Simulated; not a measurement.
# HoCuGa3, PBE: a self-consistent calculation at fixed positions

Program: an electronic-structure code (development build), plane waves with its own PAW datasets. The cell is a known structure type with other elements put in, at an estimated volume. It was generated, and needn't be a real material.

## Input

Lengths are in Å, energies in eV and positions fractional. Keys for the starting density, mixing and convergence are left out.

```yaml
crystal:
  lattice:
    - [0.0, 4.128065, 0.0]
    - [4.128065, 0.0, 0.0]
    - [2.064033, 2.064033, -5.070426]
  atoms:
    - { symbol: Ho, position: [0.1365, 0.1365, 0.727], spin: 4.0 }
    - { symbol: Cu, position: [0.5221, 0.5221, 0.9558], spin: 1.0 }
    - { symbol: Ga, position: [0.8858, 0.3858, 0.2284] }
    - { symbol: Ga, position: [0.3858, 0.8858, 0.2284] }
    - { symbol: Ga, position: [0.7504, 0.7504, 0.4992] }
kpoints:
  mp_grid: { grid: [5, 5, 4], shift: [0.5, 0.5, 0.0] }
magnetization:
  spin_polarized: true
scf:
  occupations: { method: fermi_dirac }
hamiltonian:
  pseudopotentials: { kind: paw }
  xc: pbe
basis:
  ecutwfc: 420
```

## Result

- Free energy: -29295.6024 eV per cell, -5859.1205 eV per atom (its zero depends on the PAW datasets)
- Energy extrapolated to zero smearing: -29295.5342 eV per cell
- Valence electrons: 79
- k-points at the start of the run: 33
- Spin: collinear
- Total spin moment of the cell: about 3.5 μB

Electrons near each atom are the smooth valence density's integral over a sphere (radii in Å: Ho 1.40, Cu 1.40, Ga 1.40). The spheres may overlap, only waves up to 11 Å⁻¹ are summed, and the values aren't ionic charges. The spin moments are the program's own, from other spheres that don't overlap.

| Atom | Electrons | Spin moment, μB |
|---|---|---|
| Ho 1 | 19.00 | 3.54 |
| Cu 2 | 18.80 | 0.00 |
| Ga 3 | 12.26 | -0.01 |
| Ga 4 | 12.26 | -0.01 |
| Ga 5 | 12.43 | -0.01 |

Long-wave Fourier components of the smooth valence density, as its integral over the cell times exp(-iG·r), in electrons:

| h k l | d, Å | Re | Im |
|---|---|---|---|
| 0 0 1 | 5.070 | 5.80 | -0.23 |
| 0 1 0 | 3.823 | -5.65 | 0.68 |
| 0 1 1 | 3.823 | -5.65 | -0.68 |
| 1 0 0 | 3.823 | -5.65 | 0.68 |
| 1 0 1 | 3.823 | -5.65 | -0.68 |
| 1 1 1 | 2.919 | 18.6 | 0.00 |
| 1 -1 0 | 2.919 | 18.6 | 0.00 |
| 0 1 -1 | 2.615 | -22.7 | -9.46 |
| 0 1 2 | 2.615 | -22.8 | 9.46 |
| 1 0 2 | 2.615 | -22.8 | 9.46 |
| 1 0 -1 | 2.615 | -22.7 | -9.46 |
| 0 0 2 | 2.535 | -7.63 | -0.64 |
| 1 1 0 | 2.530 | 0.67 | -31.6 |
| 1 1 2 | 2.530 | 0.67 | 31.6 |

This state isn't known to be the ground state. An open f shell has many self-consistent states, and a run often ends in a higher one.
